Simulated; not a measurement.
# Nd2Cu2VC, BLYP: a self-consistent calculation at fixed positions

Program: an electronic-structure code (development build), plane waves with its own PAW datasets. The cell is a known structure type with other elements put in, at an estimated volume. It was generated, and needn't be a real material.

## Input

Lengths are in Å, energies in eV and positions fractional. Keys for the starting density, mixing and convergence are left out.

```yaml
crystal:
  lattice:
    - [-2.1048007, 3.12545019, 4.49509405]
    - [4.20960038, 0.0, 0.0]
    - [2.1048007, 3.12545019, -4.49509405]
  atoms:
    - { symbol: Nd, position: [0.19023, 0.69023, 0.80977] }
    - { symbol: Nd, position: [0.80977, 0.30977, 0.19023] }
    - { symbol: Cu, position: [0.292, 0.0, 0.292] }
    - { symbol: Cu, position: [0.708, 0.0, 0.708] }
    - { symbol: V, position: [0.5, 0.5, 0.5] }
    - { symbol: C, position: [0.0, 0.0, 0.0] }
kpoints:
  mp_grid: { grid: [4, 5, 4], shift: [0.0, 0.5, 0.0] }
magnetization:
  spin_polarized: false
scf:
  occupations: { method: fermi_dirac }
  lower_state_search: "off"
hamiltonian:
  pseudopotentials: { kind: paw }
  xc: blyp
basis:
  ecutwfc: 420
```

## Result

- Free energy: -31136.7580 eV per cell, -5189.4597 eV per atom (its zero depends on the PAW datasets)
- Energy extrapolated to zero smearing: -31136.1898 eV per cell
- Valence electrons: 83
- k-points at the start of the run: 27
- Spin: not polarised

Electrons near each atom are the smooth valence density's integral over a sphere (radii in Å: Nd 1.40, Cu 1.40, V 1.40, C 1.06). The spheres may overlap, only waves up to 11 Å⁻¹ are summed, and the values aren't ionic charges.

| Atom | Electrons |
|---|---|
| Nd 1 | 11.54 |
| Nd 2 | 11.54 |
| Cu 3 | 19.10 |
| Cu 4 | 19.10 |
| V 5 | 12.09 |
| C 6 | 3.86 |

Long-wave Fourier components of the smooth valence density, as its integral over the cell times exp(-iG·r), in electrons:

| h k l | d, Å | Re | Im |
|---|---|---|---|
| 0 0 1 | 5.132 | -8.89 | 0.00 |
| 1 0 0 | 5.132 | -8.89 | 0.00 |
| 1 0 -1 | 4.495 | 33.2 | 0.00 |
| 1 -1 -1 | 3.812 | 19.0 | 0.00 |
| 0 1 0 | 3.812 | 19.0 | 0.00 |
| 0 1 1 | 3.492 | -11.7 | 0.00 |
| 1 -1 0 | 3.492 | -11.7 | 0.00 |
| 1 0 1 | 3.126 | -0.66 | 0.00 |
| 0 1 -1 | 2.757 | 11.2 | 0.00 |
| 1 1 0 | 2.757 | 11.2 | 0.00 |
| 1 -1 -2 | 2.757 | 11.2 | 0.00 |
| 2 -1 -1 | 2.757 | 11.2 | 0.00 |
| 1 0 -2 | 2.702 | -23.0 | 0.00 |
| 2 0 -1 | 2.702 | -23.0 | 0.00 |

This state isn't known to be the ground state.
